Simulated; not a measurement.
# Ni6H3, a composed functional: a self-consistent calculation at fixed positions

Program: an electronic-structure code (development build), plane waves with its own PAW datasets. The cell is a slab in vacuum. It was generated, and needn't be a real material.

## Input

Lengths are in Å, energies in eV and positions fractional. Keys for the starting density, mixing and convergence are left out.

```yaml
crystal:
  lattice:
    - [2.583907, 0.0, 0.0]
    - [-1.130254, 2.353813, 0.0]
    - [0.0, 0.0, 25.406238]
  atoms:
    - { symbol: Ni, position: [0.388988, 0.767061, 0.125591] }
    - { symbol: Ni, position: [0.449928, 0.822785, 0.304227] }
    - { symbol: Ni, position: [0.549411, 0.902561, 0.48554] }
    - { symbol: Ni, position: [0.668651, 0.326964, 0.046666] }
    - { symbol: Ni, position: [0.765326, 0.451756, 0.224359] }
    - { symbol: Ni, position: [0.875877, 0.598971, 0.401022] }
    - { symbol: H, position: [0.02384, 0.028667, 0.091063] }
    - { symbol: H, position: [0.120628, 0.141614, 0.262852] }
    - { symbol: H, position: [0.162583, 0.216709, 0.433289] }
kpoints:
  mp_grid: { grid: [8, 8, 1], shift: [0.5, 0.5, 0.0] }
magnetization:
  spin_polarized: false
scf:
  occupations: { method: fermi_dirac }
  lower_state_search: "off"
hamiltonian:
  pseudopotentials: { kind: paw }
  xc: { exchange: slater, correlation: lda }
basis:
  ecutwfc: 420
```

## Result

- Free energy: -34684.0270 eV per cell, -3853.7808 eV per atom (its zero depends on the PAW datasets)
- Energy extrapolated to zero smearing: -34683.8197 eV per cell
- Valence electrons: 111
- k-points at the start of the run: 32
- Spin: not polarised

Electrons near each atom are the smooth valence density's integral over a sphere (radii in Å: Ni 1.38, H 0.66). The spheres may overlap, only waves up to 11 Å⁻¹ are summed, and the values aren't ionic charges.

| Atom | Electrons |
|---|---|
| Ni 1 | 17.83 |
| Ni 2 | 17.72 |
| Ni 3 | 17.50 |
| Ni 4 | 17.63 |
| Ni 5 | 17.75 |
| Ni 6 | 17.82 |
| H 7 | 0.70 |
| H 8 | 0.69 |
| H 9 | 0.67 |

Long-wave Fourier components of the smooth valence density, as its integral over the cell times exp(-iG·r), in electrons:

| h k l | d, Å | Re | Im |
|---|---|---|---|
| 0 0 1 | 25.406 | -5.90 | -66.4 |
| 0 0 2 | 12.703 | 7.24 | -1.99 |
| 0 0 3 | 8.469 | -6.44 | -23.2 |
| 0 0 4 | 6.352 | 9.07 | -5.43 |
| 0 0 5 | 5.081 | -13.0 | -22.8 |
| 0 0 6 | 4.234 | -6.02 | 1.79 |
| 0 0 7 | 3.630 | -5.42 | -1.28 |
| 0 0 8 | 3.176 | 9.07 | -6.62 |
| 0 0 9 | 2.823 | -9.37 | -5.26 |
| 0 0 10 | 2.541 | 19.7 | -21.3 |
| 0 1 0 | 2.354 | -9.33 | 21.1 |
| 0 1 1 | 2.344 | 6.40 | -6.78 |
| 0 1 -1 | 2.344 | -25.2 | -28.7 |
| 1 0 0 | 2.329 | -26.5 | 21.8 |

This state isn't known to be the ground state.
